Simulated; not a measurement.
# NW, a composed functional: a self-consistent calculation at fixed positions

Program: an electronic-structure code (development build), plane waves with its own PAW datasets. The cell is a known structure type with other elements put in, then strained and with its atoms displaced. It was generated, and needn't be a real material.

## Input

Lengths are in Å, energies in eV and positions fractional. Keys for the starting density, mixing and convergence are left out.

```yaml
crystal:
  lattice:
    - [0.026381, 2.272506, 2.263092]
    - [2.304345, 0.023146, 2.266327]
    - [2.299987, 2.271383, 0.027504]
  atoms:
    - { symbol: "N", position: [0.890775, 0.066341, 0.070974] }
    - { symbol: W, position: [0.534772, 0.477929, 0.468613] }
kpoints:
  mp_grid: { grid: [7, 7, 7], shift: [0.5, 0.0, 0.0] }
magnetization:
  spin_polarized: false
scf:
  occupations: { method: cold, width: 0.2273 }
  lower_state_search: "off"
hamiltonian:
  pseudopotentials: { kind: paw }
  xc: { exchange: r2scan, correlation: pbe }
basis:
  ecutwfc: 500
```

## Result

- Free energy: -10779.0212 eV per cell, -5389.5106 eV per atom (its zero depends on the PAW datasets)
- Energy extrapolated to zero smearing: -10779.0187 eV per cell
- Valence electrons: 19
- k-points at the start of the run: 172
- Spin: not polarised

Electrons near each atom are the smooth valence density's integral over a sphere (radii in Å: N 1.02, W 1.40). The spheres may overlap, only waves up to 11 Å⁻¹ are summed, and the values aren't ionic charges.

| Atom | Electrons |
|---|---|
| N 1 | 5.14 |
| W 2 | 12.73 |

Long-wave Fourier components of the smooth valence density, as the integral over the cell of the density times exp(-iG·r), in electrons:

| h k l | d, Å | Re | Im |
|---|---|---|---|
| 1 1 1 | 2.647 | -3.26 | -1.29 |
| 0 1 0 | 2.611 | -3.36 | -2.12 |
| 1 0 0 | 2.606 | -3.68 | 3.31 |
| 0 0 1 | 2.604 | -3.32 | -2.56 |
| 0 1 1 | 2.289 | 6.40 | -0.23 |
| 1 0 1 | 2.260 | 7.37 | 0.49 |
| 1 1 0 | 2.251 | 7.27 | 0.27 |
| 1 1 2 | 1.616 | 3.25 | -0.08 |
| 1 2 1 | 1.616 | 3.30 | -0.18 |
| 2 1 1 | 1.603 | 3.44 | 0.41 |
| 1 -1 0 | 1.601 | 2.66 | 0.37 |
| 1 0 -1 | 1.594 | 2.53 | 0.25 |
| 0 1 -1 | 1.586 | 3.50 | -0.09 |
| 1 2 2 | 1.387 | -0.89 | -1.14 |

This state isn't known to be the ground state.
